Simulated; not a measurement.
# O3TiCa, HSE06: a self-consistent calculation at fixed positions

Program: an electronic-structure code (development build), plane waves with its own PAW datasets. The cell is a known structure type with other elements put in, at an estimated volume. It was generated, and needn't be a real material.

## Input

Lengths are in Å, energies in eV and positions fractional. Keys for the starting density, mixing and convergence are left out.

```yaml
crystal:
  lattice:
    - [3.963293, 0.0, 0.0]
    - [0.0, 3.963293, 0.0]
    - [0.0, 0.0, 3.963293]
  atoms:
    - { symbol: O, position: [0.5, 0.5, 0.0] }
    - { symbol: O, position: [0.0, 0.5, 0.5] }
    - { symbol: O, position: [0.5, 0.0, 0.5] }
    - { symbol: Ti, position: [0.5, 0.5, 0.5], spin: 1.0 }
    - { symbol: Ca, position: [0.0, 0.0, 0.0] }
kpoints:
  mp_grid: { grid: [3, 3, 3], shift: [0, 0, 0] }
magnetization:
  spin_polarized: true
scf:
  occupations: { method: fermi_dirac }
hamiltonian:
  pseudopotentials: { kind: paw }
  xc: hse06
basis:
  ecutwfc: 420
```

## Result

The hybrid ran on the mesh above. Its free energy and density were then corrected to a 5×5×5 mesh, by adding the change that a PBE run showed between the two meshes.

- Free energy: -6026.4954 eV per cell, -1205.2991 eV per atom (its zero depends on the PAW datasets)
- Valence electrons: 40
- k-points at the start of the run: 4
- Spin: collinear, with every site's spin moment under 0.01 μB

Electrons near each atom are the smooth valence density's integral over a sphere (radii in Å: O 0.95, Ti 1.40, Ca 1.40). The spheres may overlap, only waves up to 11 Å⁻¹ are summed, and the values aren't ionic charges.

| Atom | Electrons |
|---|---|
| O 1 | 5.74 |
| O 2 | 5.74 |
| O 3 | 5.74 |
| Ti 4 | 11.70 |
| Ca 5 | 8.25 |

Long-wave Fourier components of the smooth valence density, as its integral over the cell times exp(-iG·r), in electrons:

| h k l | d, Å | Re | Im |
|---|---|---|---|
| 0 0 1 | 3.963 | -6.95 | 0.00 |
| 0 1 0 | 3.963 | -6.95 | 0.00 |
| 1 0 0 | 3.963 | -6.95 | 0.00 |
| 0 1 1 | 2.803 | 7.57 | 0.00 |
| 0 1 -1 | 2.803 | 7.57 | 0.00 |
| 1 0 1 | 2.803 | 7.57 | 0.00 |
| 1 0 -1 | 2.803 | 7.57 | 0.00 |
| 1 1 0 | 2.803 | 7.57 | 0.00 |
| 1 -1 0 | 2.803 | 7.57 | 0.00 |
| 1 1 1 | 2.288 | 9.57 | 0.00 |
| 1 1 -1 | 2.288 | 9.57 | 0.00 |
| 1 -1 1 | 2.288 | 9.57 | 0.00 |
| 1 -1 -1 | 2.288 | 9.57 | 0.00 |
| 0 0 2 | 1.982 | 17.2 | 0.00 |

This state isn't known to be the ground state. A hybrid can settle in a wrong state on a partly filled d or f shell, so these values are doubtful.
